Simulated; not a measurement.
# TbRh5, PBE with spin-orbit coupling: a self-consistent calculation at fixed positions

Program: an electronic-structure code (development build), plane waves with its own PAW datasets. The cell is a known structure type with other elements put in, at an estimated volume. It was generated, and needn't be a real material.

## Input

Lengths are in Å, energies in eV and positions fractional. Keys for the starting density, mixing and convergence are left out.

```yaml
crystal:
  lattice:
    - [2.56550567, 4.44358328, 0.0]
    - [-2.56550567, 4.44358328, 0.0]
    - [0.0, 0.0, 4.12409735]
  atoms:
    - { symbol: Tb, position: [0.0, 0.0, 0.0], spin: 6, spin_axis: [0.5, 0.86603, 0.0] }
    - { symbol: Rh, position: [0.3333, 0.3334, 0.0], spin: 1, spin_axis: [0.5, 0.86603, 0.0] }
    - { symbol: Rh, position: [0.6666, 0.6667, 0.0], spin: 1, spin_axis: [0.5, 0.86603, 0.0] }
    - { symbol: Rh, position: [0.5, 0.5, 0.5], spin: 1, spin_axis: [0.5, 0.86603, 0.0] }
    - { symbol: Rh, position: [0.5, 0.0, 0.5], spin: 1, spin_axis: [0.5, 0.86603, 0.0] }
    - { symbol: Rh, position: [0.0, 0.5, 0.5], spin: 1, spin_axis: [0.5, 0.86603, 0.0] }
kpoints:
  mp_grid: { grid: [4, 4, 5], shift: [0.0, 0.0, 0.5] }
magnetization:
  noncollinear: true
  spin_orbit: true
scf:
  occupations: { method: cold, width: 0.0715 }
hamiltonian:
  pseudopotentials: { kind: paw_fr }
  xc: pbe
basis:
  ecutwfc: 420
```

## Result

- Free energy: -41979.4386 eV per cell, -6996.5731 eV per atom (its zero depends on the PAW datasets)
- Energy extrapolated to zero smearing: -41979.4338 eV per cell
- Valence electrons: 104
- k-points at the start of the run: 50
- Spin: spinor wavefunctions
- Total spin moment of the cell: about (3.0, 5.2, 0.0) μB

Electrons near each atom are the smooth valence density's integral over a sphere (radii in Å: Tb 1.40, Rh 1.40). The spheres may overlap, only waves up to 11 Å⁻¹ are summed, and the values aren't ionic charges. The spin moments are the program's own, under a smooth weight round each atom that overlaps its neighbours', so an atom can show some of a neighbour's spin and they needn't add up to the total.

| Atom | Electrons | Spin moment (x, y, z), μB |
|---|---|---|
| Tb 1 | 16.76 | 2.83, 4.91, 0.00 |
| Rh 2 | 16.63 | 0.04, 0.07, 0.00 |
| Rh 3 | 16.63 | 0.04, 0.07, 0.00 |
| Rh 4 | 16.66 | 0.00, -0.01, 0.00 |
| Rh 5 | 16.66 | 0.00, -0.01, 0.00 |
| Rh 6 | 16.66 | 0.00, -0.01, 0.00 |

Long-wave Fourier components of the smooth valence density, as its integral over the cell times exp(-iG·r), in electrons:

| h k l | d, Å | Re | Im |
|---|---|---|---|
| 0 1 0 | 4.444 | -12.6 | 0.00 |
| 1 0 0 | 4.444 | -12.6 | 0.00 |
| 1 1 0 | 4.444 | -12.6 | 0.00 |
| 0 0 1 | 4.124 | 1.06 | 0.00 |
| 0 1 1 | 3.023 | 11.5 | 0.00 |
| 0 1 -1 | 3.023 | 11.5 | 0.00 |
| 1 0 1 | 3.023 | 11.5 | 0.00 |
| 1 0 -1 | 3.023 | 11.5 | 0.00 |
| 1 1 1 | 3.023 | 11.5 | 0.00 |
| 1 1 -1 | 3.023 | 11.5 | 0.00 |
| 1 -1 0 | 2.566 | 19.0 | 0.01 |
| 1 2 0 | 2.566 | 19.0 | -0.01 |
| 2 1 0 | 2.566 | 19.0 | 0.01 |
| 0 2 0 | 2.222 | 24.0 | 0.00 |

This state isn't known to be the ground state. An open f shell has many self-consistent states, and a run often ends in a higher one.
